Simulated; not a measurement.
# Br8Nb2, PBEsol: a self-consistent calculation at fixed positions

Program: an electronic-structure code (development build), plane waves with its own PAW datasets. The cell is a known structure type with other elements put in, at an estimated volume. It was generated, and needn't be a real material.

## Input

Lengths are in Å, energies in eV and positions fractional. Keys for the starting density, mixing and convergence are left out.

```yaml
crystal:
  lattice:
    - [0.0, 7.218558, 0.0]
    - [4.149068, -3.609279, 4.67997]
    - [4.462842, 3.609279, -4.67997]
  atoms:
    - { symbol: Br, position: [0.66734, 0.19182, 0.85714] }
    - { symbol: Br, position: [0.33266, 0.80818, 0.14286] }
    - { symbol: Br, position: [0.26673, 0.7441, 0.69806] }
    - { symbol: Br, position: [0.22069, 0.2559, 0.30194] }
    - { symbol: Br, position: [0.73327, 0.2559, 0.30194] }
    - { symbol: Br, position: [0.77931, 0.7441, 0.69806] }
    - { symbol: Br, position: [0.2132, 0.24133, 0.81493] }
    - { symbol: Br, position: [0.7868, 0.75867, 0.18507] }
    - { symbol: Nb, position: [0.22198, 0.0, 0.0] }
    - { symbol: Nb, position: [0.77802, 0.0, 0.0] }
kpoints:
  mp_grid: { grid: [3, 3, 3], shift: [0.0, 0.5, 0.0] }
magnetization:
  spin_polarized: false
scf:
  occupations: { method: fermi_dirac, width: 0.1132 }
  lower_state_search: "off"
hamiltonian:
  pseudopotentials: { kind: paw }
  xc: pbesol
basis:
  ecutwfc: 420
```

## Result

- Free energy: -30891.4057 eV per cell, -3089.1406 eV per atom (its zero depends on the PAW datasets)
- Energy extrapolated to zero smearing: -30891.3891 eV per cell
- Valence electrons: 82
- k-points at the start of the run: 10
- Spin: not polarised

Electrons near each atom are the smooth valence density's integral over a sphere (radii in Å: Br 1.40, Nb 1.40). The spheres may overlap, only waves up to 11 Å⁻¹ are summed, and the values aren't ionic charges.

| Atom | Electrons |
|---|---|
| Br 1 | 6.20 |
| Br 2 | 6.20 |
| Br 3 | 6.11 |
| Br 4 | 6.11 |
| Br 5 | 6.11 |
| Br 6 | 6.11 |
| Br 7 | 6.14 |
| Br 8 | 6.14 |
| Nb 9 | 11.44 |
| Nb 10 | 11.44 |

Long-wave Fourier components of the smooth valence density, as its integral over the cell times exp(-iG·r), in electrons:

| h k l | d, Å | Re | Im |
|---|---|---|---|
| 0 0 1 | 6.444 | 26.2 | 0.00 |
| 0 1 0 | 6.232 | 25.5 | 0.00 |
| 1 -1 1 | 5.716 | 1.63 | 0.00 |
| 1 0 0 | 5.716 | 1.63 | 0.00 |
| 1 0 1 | 5.531 | 3.36 | 0.00 |
| 1 -1 0 | 5.531 | 3.36 | 0.00 |
| 0 1 -1 | 4.680 | 24.2 | 0.00 |
| 0 1 1 | 4.303 | 18.0 | 0.00 |
| 1 0 -1 | 3.611 | -0.67 | 0.00 |
| 1 -1 2 | 3.611 | -0.67 | 0.00 |
| 2 -1 1 | 3.609 | -14.8 | 0.00 |
| 1 1 0 | 3.535 | 0.46 | 0.00 |
| 1 -2 1 | 3.535 | 0.46 | 0.00 |
| 1 0 2 | 3.472 | 0.90 | 0.00 |

This state isn't known to be the ground state.
